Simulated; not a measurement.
# I2O6Li2, r2SCAN: a self-consistent calculation at fixed positions

Program: an electronic-structure code (development build), plane waves with its own PAW datasets. The cell is strained, with displaced atoms. It was generated, and needn't be a real material.

## Input

Lengths are in Å, energies in eV and positions fractional. Keys for the starting density, mixing and convergence are left out.

```yaml
crystal:
  lattice:
    - [2.846583, 4.897017, 0.026251]
    - [-2.859603, 4.904535, 0.003769]
    - [0.021223, 0.016362, 5.393816]
  atoms:
    - { symbol: I, position: [0.377226, 0.320655, 0.224504] }
    - { symbol: I, position: [0.647507, 0.711825, 0.658659] }
    - { symbol: O, position: [0.294008, 0.641013, 0.022862] }
    - { symbol: O, position: [0.336778, 0.010689, 0.481527] }
    - { symbol: O, position: [0.002562, 0.261875, 0.020698] }
    - { symbol: O, position: [0.654966, 0.299709, 0.530628] }
    - { symbol: O, position: [0.67901, 0.941354, 0.987118] }
    - { symbol: O, position: [0.987811, 0.678022, 0.5398] }
    - { symbol: Li, position: [0.012715, 0.999641, 0.257907] }
    - { symbol: Li, position: [0.988886, 0.03111, 0.776218] }
kpoints:
  mp_grid: { grid: [4, 4, 4], shift: [0.0, 0.5, 0.0] }
magnetization:
  spin_polarized: false
scf:
  occupations: { method: fermi_dirac }
  lower_state_search: "off"
hamiltonian:
  pseudopotentials: { kind: paw }
  xc: r2scan
basis:
  ecutwfc: 500
```

## Result

- Free energy: -18865.7533 eV per cell, -1886.5753 eV per atom (its zero depends on the PAW datasets)
- Energy extrapolated to zero smearing: -18865.7290 eV per cell
- Valence electrons: 76
- k-points at the start of the run: 32
- Spin: not polarised

Electrons near each atom are the smooth valence density's integral over a sphere (radii in Å: I 1.40, O 0.95, Li 1.40). The spheres may overlap, only waves up to 11 Å⁻¹ are summed, and the values aren't ionic charges.

| Atom | Electrons |
|---|---|
| I 1 | 14.77 |
| I 2 | 14.94 |
| O 3 | 5.55 |
| O 4 | 5.60 |
| O 5 | 5.47 |
| O 6 | 5.49 |
| O 7 | 5.45 |
| O 8 | 5.57 |
| Li 9 | 2.94 |
| Li 10 | 3.00 |

Long-wave Fourier components of the smooth valence density, as the integral over the cell of the density times exp(-iG·r), in electrons:

| h k l | d, Å | Re | Im |
|---|---|---|---|
| 0 0 1 | 5.394 | -4.52 | -1.35 |
| 0 1 0 | 4.937 | -1.75 | 0.35 |
| 1 0 0 | 4.926 | -11.6 | 1.18 |
| 1 1 0 | 4.901 | -8.17 | 3.97 |
| 1 0 1 | 3.655 | -13.4 | -4.08 |
| 0 1 -1 | 3.649 | 20.0 | -8.24 |
| 1 1 1 | 3.638 | 19.9 | 2.48 |
| 0 1 1 | 3.635 | -18.5 | -4.37 |
| 1 0 -1 | 3.619 | 22.6 | -9.22 |
| 1 1 -1 | 3.616 | -10.8 | 7.91 |
| 1 -1 0 | 2.853 | 11.8 | 1.67 |
| 1 2 0 | 2.838 | 4.09 | -12.8 |
| 2 1 0 | 2.832 | 12.6 | -7.32 |
| 0 0 2 | 2.697 | 7.72 | -14.5 |

This state isn't known to be the ground state.
